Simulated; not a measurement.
# Ti2Cl2O2, r2SCAN +U: a self-consistent calculation at fixed positions

Program: an electronic-structure code (development build), plane waves with its own PAW datasets. The cell is strained, with displaced atoms. It was generated, and needn't be a real material.

## Input

Lengths are in Å, energies in eV and positions fractional. Keys for the starting density, mixing and convergence are left out.

```yaml
crystal:
  lattice:
    - [3.898465, 0.029231, 0.046425]
    - [0.026069, 3.434344, -0.025714]
    - [0.098363, -0.061091, 8.485443]
  atoms:
    - { symbol: Ti, position: [0.999748, 0.469783, 0.114864] }
    - { symbol: Ti, position: [0.514782, 0.96562, 0.87851] }
    - { symbol: Cl, position: [0.978915, 0.003423, 0.296555] }
    - { symbol: Cl, position: [0.426839, 0.495431, 0.708951] }
    - { symbol: O, position: [0.964312, 0.986713, 0.946745] }
    - { symbol: O, position: [0.487613, 0.542867, 0.053872] }
kpoints:
  mp_grid: { grid: [5, 5, 2], shift: [0.5, 0.0, 0.0] }
magnetization:
  spin_polarized: true
scf:
  occupations: { method: fermi_dirac, width: 0.05 }
hamiltonian:
  pseudopotentials: { kind: paw }
  xc: r2scan
  hubbard:
    projectors: all-electron-ortho-atomic
    sites:
      - { species: Ti, l: d, u_eff: 6.41 }
      - { species: O, l: p, u_eff: 1.03 }
basis:
  ecutwfc: 500
```

## Result

- Free energy: -8314.6744 eV per cell, -1385.7791 eV per atom (its zero depends on the PAW datasets)
- Energy extrapolated to zero smearing: -8314.6744 eV per cell
- Valence electrons: 50
- k-points at the start of the run: 26
- Spin: collinear
- Total spin moment of the cell: about 2.0 μB

Electrons near each atom are the smooth valence density's integral over a sphere (radii in Å: Ti 1.40, Cl 1.28, O 0.95). The spheres may overlap, only waves up to 11 Å⁻¹ are summed, and the values aren't ionic charges. The spin moments are the program's own, from other spheres that don't overlap.

| Atom | Electrons | Spin moment, μB |
|---|---|---|
| Ti 1 | 11.05 | 0.73 |
| Ti 2 | 11.30 | 0.68 |
| Cl 3 | 6.40 | 0.00 |
| Cl 4 | 6.44 | 0.00 |
| O 5 | 5.85 | -0.03 |
| O 6 | 5.83 | -0.03 |

Long-wave Fourier components of the smooth valence density, as its integral over the cell times exp(-iG·r), in electrons:

| h k l | d, Å | Re | Im |
|---|---|---|---|
| 0 0 1 | 8.483 | 23.7 | 0.36 |
| 0 0 2 | 4.242 | 1.37 | 0.35 |
| 1 0 0 | 3.897 | 0.33 | 0.09 |
| 1 0 1 | 3.574 | 1.30 | -13.9 |
| 1 0 -1 | 3.510 | -1.46 | 16.8 |
| 0 1 0 | 3.434 | 0.14 | 1.75 |
| 0 1 -1 | 3.200 | 1.53 | -3.69 |
| 0 1 1 | 3.167 | -1.90 | 7.17 |
| 1 0 2 | 2.904 | -2.05 | -3.62 |
| 1 0 -2 | 2.837 | 2.72 | 6.54 |
| 0 0 3 | 2.828 | 1.02 | -0.77 |
| 0 1 -2 | 2.689 | 1.79 | -19.7 |
| 0 1 2 | 2.650 | -2.37 | 21.8 |
| 1 1 0 | 2.596 | 0.68 | 0.05 |

This state isn't known to be the ground state.
